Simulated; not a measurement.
# V2O6Pb2, PBE: a self-consistent calculation at fixed positions

Program: an electronic-structure code (development build), plane waves with its own PAW datasets. The cell is a known structure type with other elements put in, at an estimated volume. It was generated, and needn't be a real material.

## Input

Lengths are in Å, energies in eV and positions fractional. Keys for the starting density, mixing and convergence are left out.

```yaml
crystal:
  lattice:
    - [3.87385864, 0.0, 0.0]
    - [0.0, 3.87385864, 0.0]
    - [0.0, 0.0, 7.74771728]
  atoms:
    - { symbol: V, position: [0.0, 0.0, 0.0], spin: 1.0 }
    - { symbol: V, position: [0.0, 0.0, 0.5], spin: 1.0 }
    - { symbol: O, position: [0.5, 0.0, 0.0] }
    - { symbol: O, position: [0.5, 0.0, 0.5] }
    - { symbol: O, position: [0.0, 0.5, 0.0] }
    - { symbol: O, position: [0.0, 0.5, 0.5] }
    - { symbol: O, position: [0.0, 0.0, 0.25] }
    - { symbol: O, position: [0.0, 0.0, 0.75] }
    - { symbol: Pb, position: [0.5, 0.5, 0.25] }
    - { symbol: Pb, position: [0.5, 0.5, 0.75] }
kpoints:
  mp_grid: { grid: [5, 5, 3], shift: [0.0, 0.0, 0.0] }
magnetization:
  spin_polarized: true
scf:
  occupations: { method: fermi_dirac, width: 0.0257 }
hamiltonian:
  pseudopotentials: { kind: paw }
  xc: pbe
basis:
  ecutwfc: 420
```

## Result

- Free energy: -33045.9529 eV per cell, -3304.5953 eV per atom (its zero depends on the PAW datasets)
- Energy extrapolated to zero smearing: -33045.9518 eV per cell
- Valence electrons: 90
- k-points at the start of the run: 12
- Spin: collinear
- Total spin moment of the cell: about 1.6 μB

Electrons near each atom are the smooth valence density's integral over a sphere (radii in Å: V 1.40, O 0.95, Pb 1.40). The spheres may overlap, only waves up to 11 Å⁻¹ are summed, and the values aren't ionic charges. The spin moments are the program's own, from other spheres that don't overlap.

| Atom | Electrons | Spin moment, μB |
|---|---|---|
| V 1 | 13.33 | 0.62 |
| V 2 | 13.33 | 0.62 |
| O 3 | 5.69 | -0.01 |
| O 4 | 5.69 | -0.01 |
| O 5 | 5.69 | -0.01 |
| O 6 | 5.69 | -0.01 |
| O 7 | 5.69 | -0.02 |
| O 8 | 5.69 | -0.02 |
| Pb 9 | 11.81 | 0.00 |
| Pb 10 | 11.81 | 0.00 |

Long-wave Fourier components of the smooth valence density, as the integral over the cell of the density times exp(-iG·r), in electrons:

| h k l | d, Å | Re | Im |
|---|---|---|---|
| 0 0 2 | 3.874 | 10.8 | 0.00 |
| 0 1 0 | 3.874 | 10.8 | 0.00 |
| 1 0 0 | 3.874 | 10.8 | 0.00 |
| 0 1 2 | 2.739 | 20.4 | 0.00 |
| 0 1 -2 | 2.739 | 20.4 | 0.00 |
| 1 0 2 | 2.739 | 20.4 | 0.00 |
| 1 0 -2 | 2.739 | 20.4 | 0.00 |
| 1 1 0 | 2.739 | 20.4 | 0.00 |
| 1 -1 0 | 2.739 | 20.4 | 0.00 |
| 1 1 2 | 2.237 | -18.5 | 0.00 |
| 1 1 -2 | 2.237 | -18.5 | 0.00 |
| 1 -1 2 | 2.237 | -18.5 | 0.00 |
| 1 -1 -2 | 2.237 | -18.5 | 0.00 |
| 0 0 4 | 1.937 | 36.3 | 0.00 |

This state isn't known to be the ground state.
